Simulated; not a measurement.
# W2O6Na2, r2SCAN +U: a self-consistent calculation at fixed positions

Program: an electronic-structure code (development build), plane waves with its own PAW datasets. The cell is a known structure type with other elements put in, at an estimated volume. It was generated, and needn't be a real material.

## Input

Lengths are in Å, energies in eV and positions fractional. Keys for the starting density, mixing and convergence are left out.

```yaml
crystal:
  lattice:
    - [4.05624362, 0.0, 0.0]
    - [0.0, 4.05624362, 0.0]
    - [0.0, 0.0, 8.11248724]
  atoms:
    - { symbol: W, position: [0.0, 0.0, 0.0], spin: 1.0 }
    - { symbol: W, position: [0.0, 0.0, 0.5], spin: 1.0 }
    - { symbol: O, position: [0.5, 0.0, 0.0] }
    - { symbol: O, position: [0.5, 0.0, 0.5] }
    - { symbol: O, position: [0.0, 0.5, 0.0] }
    - { symbol: O, position: [0.0, 0.5, 0.5] }
    - { symbol: O, position: [0.0, 0.0, 0.25] }
    - { symbol: O, position: [0.0, 0.0, 0.75] }
    - { symbol: Na, position: [0.5, 0.5, 0.25] }
    - { symbol: Na, position: [0.5, 0.5, 0.75] }
kpoints:
  mp_grid: { grid: [5, 5, 3], shift: [0.0, 0.0, 0.5] }
magnetization:
  spin_polarized: true
scf:
  occupations: { method: fermi_dirac }
hamiltonian:
  pseudopotentials: { kind: paw }
  xc: r2scan
  hubbard:
    projectors: all-electron-ortho-atomic
    sites: [{ species: W, l: d, u_eff: 3.35 }]
basis:
  ecutwfc: 500
```

## Result

- Free energy: -27181.7081 eV per cell, -2718.1708 eV per atom (its zero depends on the PAW datasets)
- Energy extrapolated to zero smearing: -27181.6928 eV per cell
- Valence electrons: 82
- k-points at the start of the run: 38 (the crystal's symmetry wasn't imposed)
- Spin: collinear
- Total spin moment of the cell: about 2.0 μB

Electrons near each atom are the smooth valence density's integral over a sphere (radii in Å: W 1.40, O 0.95, Na 1.40). The spheres may overlap, only waves up to 11 Å⁻¹ are summed, and the values aren't ionic charges. The spin moments are the program's own, from other spheres that don't overlap.

| Atom | Electrons | Spin moment, μB |
|---|---|---|
| W 1 | 12.56 | 0.63 |
| W 2 | 12.56 | 0.63 |
| O 3 | 5.73 | -0.08 |
| O 4 | 5.74 | -0.07 |
| O 5 | 5.74 | -0.07 |
| O 6 | 5.73 | -0.08 |
| O 7 | 5.74 | -0.06 |
| O 8 | 5.74 | -0.06 |
| Na 9 | 8.15 | 0.00 |
| Na 10 | 8.15 | 0.00 |

Long-wave Fourier components of the smooth valence density, as its integral over the cell times exp(-iG·r), in electrons:

| h k l | d, Å | Re | Im |
|---|---|---|---|
| 0 0 2 | 4.056 | 14.2 | 0.00 |
| 0 1 0 | 4.056 | 14.2 | 0.00 |
| 1 0 0 | 4.056 | 14.2 | 0.00 |
| 0 1 1 | 3.628 | 0.02 | 0.00 |
| 0 1 -1 | 3.628 | 0.02 | 0.00 |
| 1 0 1 | 3.628 | -0.02 | 0.00 |
| 1 0 -1 | 3.628 | -0.02 | 0.00 |
| 0 1 2 | 2.868 | 17.7 | 0.00 |
| 0 1 -2 | 2.868 | 17.7 | 0.00 |
| 1 0 2 | 2.868 | 17.7 | 0.00 |
| 1 0 -2 | 2.868 | 17.7 | 0.00 |
| 1 1 0 | 2.868 | 17.7 | 0.00 |
| 1 -1 0 | 2.868 | 17.7 | 0.00 |
| 1 1 2 | 2.342 | -23.5 | 0.00 |

This state isn't known to be the ground state.
